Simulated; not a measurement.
# Er2As4Cu2, r2SCAN: a self-consistent calculation at fixed positions

Program: an electronic-structure code (development build), plane waves with its own PAW datasets. The cell is a slab in vacuum. It was generated, and needn't be a real material.

## Input

Lengths are in Å, energies in eV and positions fractional. Keys for the starting density, mixing and convergence are left out.

```yaml
crystal:
  lattice:
    - [3.98799, 0.0, 0.0]
    - [0.003784, -3.981755, 0.0]
    - [0.0, 0.0, 23.085307]
  atoms:
    - { symbol: Er, position: [0.294919, 0.302723, 0.359886], spin: 3.0 }
    - { symbol: Er, position: [0.736748, 0.79716, 0.145827], spin: -3.0 }
    - { symbol: As, position: [0.260751, 0.775746, 0.255658] }
    - { symbol: As, position: [0.756459, 0.191206, 0.246984] }
    - { symbol: As, position: [0.739811, 0.742092, 0.393221] }
    - { symbol: As, position: [0.334216, 0.26946, 0.101893] }
    - { symbol: Cu, position: [0.209717, 0.667242, 0.037033], spin: 1.0 }
    - { symbol: Cu, position: [0.677821, 0.310302, 0.04081], spin: -1.0 }
kpoints:
  mp_grid: { grid: [5, 5, 1], shift: [0.0, 0.0, 0.0] }
magnetization:
  spin_polarized: true
scf:
  occupations: { method: gaussian, width: 0.0178 }
hamiltonian:
  pseudopotentials: { kind: paw }
  xc: r2scan
basis:
  ecutwfc: 500
```

## Result

- Free energy: -56921.5998 eV per cell, -7115.2000 eV per atom (its zero depends on the PAW datasets)
- Energy extrapolated to zero smearing: -56921.5996 eV per cell
- Valence electrons: 142
- k-points at the start of the run: 13
- Spin: collinear
- Total spin moment of the cell: about -0.1 μB

Electrons near each atom are the smooth valence density's integral over a sphere (radii in Å: Er 1.40, As 1.40, Cu 1.40). The spheres may overlap, only waves up to 11 Å⁻¹ are summed, and the values aren't ionic charges. The spin moments are the program's own, from other spheres that don't overlap.

| Atom | Electrons | Spin moment, μB |
|---|---|---|
| Er 1 | 19.80 | 2.90 |
| Er 2 | 19.87 | -2.85 |
| As 3 | 13.99 | -0.02 |
| As 4 | 14.03 | -0.02 |
| As 5 | 14.07 | -0.29 |
| As 6 | 14.79 | 0.02 |
| Cu 7 | 18.50 | 0.04 |
| Cu 8 | 18.91 | 0.03 |

Long-wave Fourier components of the smooth valence density, as the integral over the cell of the density times exp(-iG·r), in electrons:

| h k l | d, Å | Re | Im |
|---|---|---|---|
| 0 0 1 | 23.085 | 36.1 | -91.1 |
| 0 0 2 | 11.543 | 1.84 | -16.4 |
| 0 0 3 | 7.695 | 27.8 | -39.7 |
| 0 0 4 | 5.771 | -11.5 | -28.9 |
| 0 0 5 | 4.617 | 13.2 | -18.0 |
| 1 0 0 | 3.988 | -16.2 | 1.22 |
| 0 1 0 | 3.982 | -10.5 | 0.01 |
| 1 0 1 | 3.930 | -2.74 | 12.3 |
| 1 0 -1 | 3.930 | -7.19 | -7.50 |
| 0 1 1 | 3.924 | -6.91 | -1.54 |
| 0 1 -1 | 3.924 | -8.77 | 0.83 |
| 0 0 6 | 3.848 | -15.1 | -34.6 |
| 1 0 2 | 3.769 | 8.86 | 0.50 |
| 1 0 -2 | 3.769 | -14.5 | -6.09 |

This state isn't known to be the ground state. An open f shell has many self-consistent states, and a run often ends in a higher one.
